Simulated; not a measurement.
# Si2Co2Y, PBE: a self-consistent calculation at fixed positions

Program: an electronic-structure code (development build), plane waves with its own PAW datasets. The cell is a known structure type with other elements put in, at an estimated volume. It was generated, and needn't be a real material.

## Input

Lengths are in Å, energies in eV and positions fractional. Keys for the starting density, mixing and convergence are left out.

```yaml
crystal:
  lattice:
    - [0.0, 4.014569, 0.0]
    - [4.014569, 0.0, 0.0]
    - [2.007284, 2.007284, -4.842022]
  atoms:
    - { symbol: Si, position: [0.37, 0.37, 0.26] }
    - { symbol: Si, position: [0.63, 0.63, 0.74] }
    - { symbol: Co, position: [0.75, 0.25, 0.5] }
    - { symbol: Co, position: [0.25, 0.75, 0.5] }
    - { symbol: "Y", position: [0.0, 0.0, 0.0] }
kpoints:
  mp_grid: { grid: [5, 5, 4], shift: [0.0, 0.0, 0.5] }
magnetization:
  spin_polarized: false
scf:
  occupations: { method: fermi_dirac }
  lower_state_search: "off"
hamiltonian:
  pseudopotentials: { kind: paw }
  xc: pbe
basis:
  ecutwfc: 420
```

## Result

- Free energy: -15376.6513 eV per cell, -3075.3303 eV per atom (its zero depends on the PAW datasets)
- Energy extrapolated to zero smearing: -15376.5888 eV per cell
- Valence electrons: 53
- k-points at the start of the run: 30
- Spin: not polarised

Electrons near each atom are the smooth valence density's integral over a sphere (radii in Å: Si 1.40, Co 1.39, Y 1.40). The spheres may overlap, only waves up to 11 Å⁻¹ are summed, and the values aren't ionic charges.

| Atom | Electrons |
|---|---|
| Si 1 | 3.71 |
| Si 2 | 3.71 |
| Co 3 | 16.92 |
| Co 4 | 16.92 |
| Y 5 | 8.87 |

Long-wave Fourier components of the smooth valence density, as its integral over the cell times exp(-iG·r), in electrons:

| h k l | d, Å | Re | Im |
|---|---|---|---|
| 0 0 1 | 4.842 | -22.5 | 0.00 |
| 0 1 1 | 3.708 | 4.10 | 0.00 |
| 1 0 1 | 3.708 | 4.10 | 0.00 |
| 0 1 0 | 3.708 | 4.10 | 0.00 |
| 1 0 0 | 3.708 | 4.10 | 0.00 |
| 1 1 1 | 2.839 | -17.9 | 0.00 |
| 1 -1 0 | 2.839 | -17.9 | 0.00 |
| 0 1 2 | 2.516 | 5.03 | 0.00 |
| 1 0 2 | 2.516 | 5.03 | 0.00 |
| 0 1 -1 | 2.516 | 5.03 | 0.00 |
| 1 0 -1 | 2.516 | 5.03 | 0.00 |
| 1 1 0 | 2.449 | 26.2 | 0.00 |
| 1 1 2 | 2.449 | 26.2 | 0.00 |
| 1 -1 1 | 2.449 | 26.2 | 0.00 |

This state isn't known to be the ground state.
